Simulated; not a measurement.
# Al4Mg2La4, r2SCAN: a self-consistent calculation at fixed positions

Program: an electronic-structure code (development build), plane waves with its own PAW datasets. The cell is a known structure type with other elements put in, at an estimated volume. It was generated, and needn't be a real material.

## Input

Lengths are in Å, energies in eV and positions fractional. Keys for the starting density, mixing and convergence are left out.

```yaml
crystal:
  lattice:
    - [4.056126, 0.0, 0.0]
    - [-2.028063, 3.512708, 0.0]
    - [0.0, 0.0, 16.333796]
  atoms:
    - { symbol: Al, position: [0.6667, 0.3333, 0.006] }
    - { symbol: Al, position: [0.3334, 0.6667, 0.506] }
    - { symbol: Al, position: [0.6667, 0.3333, 0.494] }
    - { symbol: Al, position: [0.3333, 0.6666, 0.994] }
    - { symbol: Mg, position: [0.3333, 0.6667, 0.25] }
    - { symbol: Mg, position: [0.6666, 0.3333, 0.75] }
    - { symbol: La, position: [0.0, 0.0, 0.11982] }
    - { symbol: La, position: [0.0, 0.0, 0.61982] }
    - { symbol: La, position: [0.0, 0.0, 0.38018] }
    - { symbol: La, position: [0.0, 0.0, 0.88018] }
kpoints:
  mp_grid: { grid: [5, 5, 2], shift: [0.0, 0.0, 0.0] }
magnetization:
  spin_polarized: false
scf:
  occupations: { method: fermi_dirac, width: 0.0151 }
  lower_state_search: "off"
hamiltonian:
  pseudopotentials: { kind: paw }
  xc: r2scan
basis:
  ecutwfc: 500
```

## Result

- Free energy: -31071.4027 eV per cell, -3107.1403 eV per atom (its zero depends on the PAW datasets)
- Energy extrapolated to zero smearing: -31071.3941 eV per cell
- Valence electrons: 76
- k-points at the start of the run: 26
- Spin: not polarised

Electrons near each atom are the smooth valence density's integral over a sphere (radii in Å: Al 1.40, Mg 1.40, La 1.40). The spheres may overlap, only waves up to 11 Å⁻¹ are summed, and the values aren't ionic charges.

| Atom | Electrons |
|---|---|
| Al 1 | 2.68 |
| Al 2 | 2.68 |
| Al 3 | 2.68 |
| Al 4 | 2.68 |
| Mg 5 | 8.99 |
| Mg 6 | 8.99 |
| La 7 | 8.37 |
| La 8 | 8.37 |
| La 9 | 8.37 |
| La 10 | 8.37 |

Long-wave Fourier components of the smooth valence density, as its integral over the cell times exp(-iG·r), in electrons:

| h k l | d, Å | Re | Im |
|---|---|---|---|
| 0 0 2 | 8.167 | -6.25 | 0.00 |
| 0 0 4 | 4.083 | -3.07 | 0.00 |
| 1 0 0 | 3.513 | 10.7 | 0.00 |
| 1 -1 0 | 3.513 | 10.7 | 0.00 |
| 0 1 0 | 3.513 | 10.7 | 0.00 |
| 1 0 1 | 3.434 | -12.8 | 0.00 |
| 1 0 -1 | 3.434 | 12.8 | 0.00 |
| 1 -1 1 | 3.434 | 12.8 | 0.00 |
| 1 -1 -1 | 3.434 | -12.8 | 0.00 |
| 0 1 1 | 3.434 | 12.8 | 0.00 |
| 0 1 -1 | 3.434 | -12.8 | 0.00 |
| 1 0 2 | 3.227 | 7.14 | 0.00 |
| 1 0 -2 | 3.227 | 7.14 | 0.00 |
| 1 -1 2 | 3.227 | 7.14 | 0.00 |

This state isn't known to be the ground state.
